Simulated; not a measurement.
# H16Ti8Fe8, r2SCAN: a self-consistent calculation at fixed positions

Program: an electronic-structure code (development build), plane waves with its own PAW datasets. The cell is strained, with displaced atoms. It was generated, and needn't be a real material.

## Input

Lengths are in Å, energies in eV and positions fractional. Keys for the starting density, mixing and convergence are left out.

```yaml
crystal:
  lattice:
    - [3.991081, 4.514928, -2.704059]
    - [-0.550652, 4.563255, 2.792621]
    - [4.585164, 0.042833, 5.532743]
  atoms:
    - { symbol: H, position: [0.002888, 0.027896, 0.980468] }
    - { symbol: H, position: [0.487536, 0.485235, 0.495879] }
    - { symbol: H, position: [0.260704, 0.741791, 0.747387] }
    - { symbol: H, position: [0.744315, 0.240802, 0.226832] }
    - { symbol: Ti, position: [0.084356, 0.141373, 0.216592] }
    - { symbol: Ti, position: [0.574864, 0.631189, 0.737] }
    - { symbol: Ti, position: [0.310829, 0.926651, 0.946578] }
    - { symbol: Ti, position: [0.802703, 0.407065, 0.468345] }
    - { symbol: Ti, position: [0.171686, 0.609999, 0.56008] }
    - { symbol: Ti, position: [0.665448, 0.076359, 0.021368] }
    - { symbol: Ti, position: [0.446048, 0.312612, 0.270769] }
    - { symbol: Ti, position: [0.938977, 0.816522, 0.80118] }
    - { symbol: H, position: [0.270143, 0.698535, 0.252187] }
    - { symbol: H, position: [0.012746, 0.00774, 0.521569] }
    - { symbol: H, position: [0.763333, 0.272192, 0.766938] }
    - { symbol: H, position: [0.500497, 0.519024, 0.010563] }
    - { symbol: H, position: [0.033626, 0.478239, 0.974556] }
    - { symbol: H, position: [0.514139, 0.022521, 0.494278] }
    - { symbol: H, position: [0.234917, 0.231472, 0.750677] }
    - { symbol: H, position: [0.747936, 0.758629, 0.25343] }
    - { symbol: H, position: [0.122838, 0.375663, 0.35699] }
    - { symbol: H, position: [0.653436, 0.871753, 0.866107] }
    - { symbol: H, position: [0.39934, 0.114365, 0.139212] }
    - { symbol: H, position: [0.902999, 0.635734, 0.635134] }
    - { symbol: Fe, position: [0.013129, 0.720093, 0.168622] }
    - { symbol: Fe, position: [0.523012, 0.204859, 0.670146] }
    - { symbol: Fe, position: [0.281708, 0.47071, 0.901089] }
    - { symbol: Fe, position: [0.793296, 0.949192, 0.400852] }
    - { symbol: Fe, position: [0.207432, 0.052926, 0.587873] }
    - { symbol: Fe, position: [0.716646, 0.564209, 0.068785] }
    - { symbol: Fe, position: [0.45422, 0.796892, 0.330568] }
    - { symbol: Fe, position: [0.964668, 0.306519, 0.856835] }
kpoints:
  mp_grid: { grid: [3, 4, 3], shift: [0.0, 0.0, 0.5] }
magnetization:
  spin_polarized: false
scf:
  occupations: { method: fermi_dirac }
  lower_state_search: "off"
hamiltonian:
  pseudopotentials: { kind: paw }
  xc: r2scan
basis:
  ecutwfc: 500
```

## Result

- Free energy: -56178.3615 eV per cell, -1755.5738 eV per atom (its zero depends on the PAW datasets)
- Energy extrapolated to zero smearing: -56178.0681 eV per cell
- Valence electrons: 240
- k-points at the start of the run: 19
- Spin: not polarised

Electrons near each atom are the smooth valence density's integral over a sphere (radii in Å: H 0.66, Ti 1.40, Fe 1.40). The spheres may overlap, only waves up to 11 Å⁻¹ are summed, and the values aren't ionic charges.

| Atom | Electrons |
|---|---|
| H 1 | 0.87 |
| H 2 | 0.81 |
| H 3 | 0.88 |
| H 4 | 0.79 |
| Ti 5 | 11.30 |
| Ti 6 | 11.39 |
| Ti 7 | 11.43 |
| Ti 8 | 11.17 |
| Ti 9 | 11.46 |
| Ti 10 | 11.51 |
| Ti 11 | 11.44 |
| Ti 12 | 11.59 |
| H 13 | 0.74 |
| H 14 | 0.80 |
| H 15 | 0.78 |
| H 16 | 0.79 |
| H 17 | 0.80 |
| H 18 | 0.71 |
| H 19 | 0.77 |
| H 20 | 0.74 |
| H 21 | 0.70 |
| H 22 | 0.78 |
| H 23 | 0.78 |
| H 24 | 0.75 |
| Fe 25 | 16.29 |
| Fe 26 | 16.41 |
| Fe 27 | 16.74 |
| Fe 28 | 16.37 |
| Fe 29 | 16.53 |
| Fe 30 | 16.49 |
| Fe 31 | 16.38 |
| Fe 32 | 16.90 |

Long-wave Fourier components of the smooth valence density, as its integral over the cell times exp(-iG·r), in electrons:

| h k l | d, Å | Re | Im |
|---|---|---|---|
| 0 0 1 | 6.755 | 6.90 | 4.19 |
| 1 0 0 | 6.286 | 0.97 | -0.34 |
| 0 1 0 | 4.828 | 1.71 | 3.18 |
| 0 1 1 | 4.748 | -0.86 | -6.88 |
| 1 0 -1 | 4.679 | -4.92 | 3.60 |
| 1 1 0 | 4.540 | 0.13 | 1.14 |
| 1 0 1 | 4.528 | 21.3 | 3.05 |
| 1 1 1 | 4.406 | -5.25 | -0.24 |
| 0 1 -1 | 3.424 | -34.9 | 10.4 |
| 0 0 2 | 3.378 | -3.61 | 7.56 |
| 1 -1 -1 | 3.374 | 0.61 | 6.36 |
| 1 -1 0 | 3.373 | 3.21 | -9.26 |
| 1 1 -1 | 3.345 | -4.76 | -2.06 |
| 0 1 2 | 3.340 | -2.49 | -2.19 |

This state isn't known to be the ground state.
